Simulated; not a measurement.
# YKS2, a composed functional: a self-consistent calculation at fixed positions

Program: an electronic-structure code (development build), plane waves with its own PAW datasets. The cell is strained, with displaced atoms. It was generated, and needn't be a real material.

## Input

Lengths are in Å, energies in eV and positions fractional. Keys for the starting density, mixing and convergence are left out.

```yaml
crystal:
  lattice:
    - [4.048514, 0.114217, -0.056768]
    - [-1.925342, 3.440213, 0.024135]
    - [-0.168914, -2.340444, 7.352379]
  atoms:
    - { symbol: "Y", position: [0.479563, 0.010508, 0.499183] }
    - { symbol: K, position: [0.994052, 0.941694, 0.980609] }
    - { symbol: S, position: [0.256433, 0.490928, 0.715088] }
    - { symbol: S, position: [0.761077, 0.521043, 0.307086] }
kpoints:
  mp_grid: { grid: [3, 3, 2], shift: [0, 0, 0] }
magnetization:
  spin_polarized: false
scf:
  occupations: { method: fermi_dirac }
hamiltonian:
  pseudopotentials: { kind: paw }
  xc: { preset: r2scan0, exx: 0.214 }
basis:
  ecutwfc: 500
```

## Result

The hybrid ran on the mesh above. Its free energy and density were then corrected to a 5×5×3 mesh, by adding the change that an r2SCAN run showed between the two meshes.

- Free energy: -7221.8074 eV per cell, -1805.4519 eV per atom (its zero depends on the PAW datasets)
- Valence electrons: 32
- k-points at the start of the run: 10
- Spin: not polarised

Electrons near each atom are the smooth valence density's integral over a sphere (radii in Å: Y 1.40, K 1.40, S 1.32). The spheres may overlap, only waves up to 11 Å⁻¹ are summed, and the values aren't ionic charges.

| Atom | Electrons |
|---|---|
| Y 1 | 8.74 |
| K 2 | 7.86 |
| S 3 | 5.43 |
| S 4 | 5.44 |

Long-wave Fourier components of the smooth valence density, as the integral over the cell of the density times exp(-iG·r), in electrons:

| h k l | d, Å | Re | Im |
|---|---|---|---|
| 0 0 1 | 7.347 | -4.54 | 1.14 |
| 0 0 2 | 3.674 | 6.04 | 2.33 |
| 1 0 0 | 3.527 | -0.19 | -0.58 |
| 0 1 -1 | 3.451 | 0.89 | 1.85 |
| 1 0 -1 | 3.437 | 5.08 | 0.17 |
| 1 -1 0 | 3.388 | 0.10 | -2.95 |
| 0 1 0 | 3.329 | 4.55 | 1.83 |
| 1 -1 1 | 3.242 | 4.84 | 0.55 |
| 1 0 1 | 2.972 | 15.1 | 0.82 |
| 0 1 -2 | 2.952 | 14.7 | 0.72 |
| 1 -1 -1 | 2.934 | 14.3 | -0.94 |
| 1 0 -2 | 2.818 | 2.45 | -1.33 |
| 0 1 1 | 2.736 | 1.13 | 2.26 |
| 1 -1 2 | 2.671 | 2.07 | -1.67 |

This state isn't known to be the ground state.
